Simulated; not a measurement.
# RuCa2N2, PBE0: a self-consistent calculation at fixed positions

Program: an electronic-structure code (development build), plane waves with its own PAW datasets. The cell is a known structure type with other elements put in, at an estimated volume. It was generated, and needn't be a real material.

## Input

Lengths are in Å, energies in eV and positions fractional. Keys for the starting density, mixing and convergence are left out.

```yaml
crystal:
  lattice:
    - [0.0, 3.582127, 0.0]
    - [3.582127, 0.0, 0.0]
    - [1.791063, 1.791063, -6.326725]
  atoms:
    - { symbol: Ru, position: [0.0, 0.0, 0.0], spin: 2.0 }
    - { symbol: Ca, position: [0.336, 0.336, 0.328] }
    - { symbol: Ca, position: [0.664, 0.664, 0.672] }
    - { symbol: "N", position: [0.1455, 0.1455, 0.709] }
    - { symbol: "N", position: [0.8545, 0.8545, 0.291] }
kpoints:
  mp_grid: { grid: [3, 3, 2], shift: [0, 0, 0] }
magnetization:
  spin_polarized: true
scf:
  occupations: { method: fermi_dirac }
hamiltonian:
  pseudopotentials: { kind: paw }
  xc: pbe0
basis:
  ecutwfc: 420
```

## Result

The hybrid ran on the mesh above. Its free energy and density were then corrected to a 5×5×3 mesh, by adding the change that a PBE run showed between the two meshes.

- Free energy: -10286.0177 eV per cell, -2057.2035 eV per atom (its zero depends on the PAW datasets)
- Valence electrons: 46
- k-points at the start of the run: 8
- Spin: collinear, with every site's spin moment under 0.01 μB

Electrons near each atom are the smooth valence density's integral over a sphere (radii in Å: Ru 1.40, Ca 1.40, N 1.02). The spheres may overlap, only waves up to 11 Å⁻¹ are summed, and the values aren't ionic charges.

| Atom | Electrons |
|---|---|
| Ru 1 | 15.55 |
| Ca 2 | 8.56 |
| Ca 3 | 8.56 |
| N 4 | 4.94 |
| N 5 | 4.94 |

Long-wave Fourier components of the smooth valence density, as its integral over the cell times exp(-iG·r), in electrons:

| h k l | d, Å | Re | Im |
|---|---|---|---|
| 0 0 1 | 6.327 | 3.89 | 0.00 |
| 0 1 0 | 3.447 | 8.88 | 0.00 |
| 0 1 1 | 3.447 | 8.88 | 0.00 |
| 1 0 0 | 3.447 | 8.88 | 0.00 |
| 1 0 1 | 3.447 | 8.88 | 0.00 |
| 0 0 2 | 3.163 | -2.66 | 0.00 |
| 0 1 2 | 2.730 | 13.1 | 0.00 |
| 0 1 -1 | 2.730 | 13.2 | 0.00 |
| 1 0 2 | 2.730 | 13.1 | 0.00 |
| 1 0 -1 | 2.730 | 13.2 | 0.00 |
| 1 1 1 | 2.533 | 23.4 | 0.00 |
| 1 -1 0 | 2.533 | 23.4 | 0.00 |
| 1 1 0 | 2.352 | 1.51 | 0.00 |
| 1 1 2 | 2.352 | 1.51 | 0.00 |

This state isn't known to be the ground state.
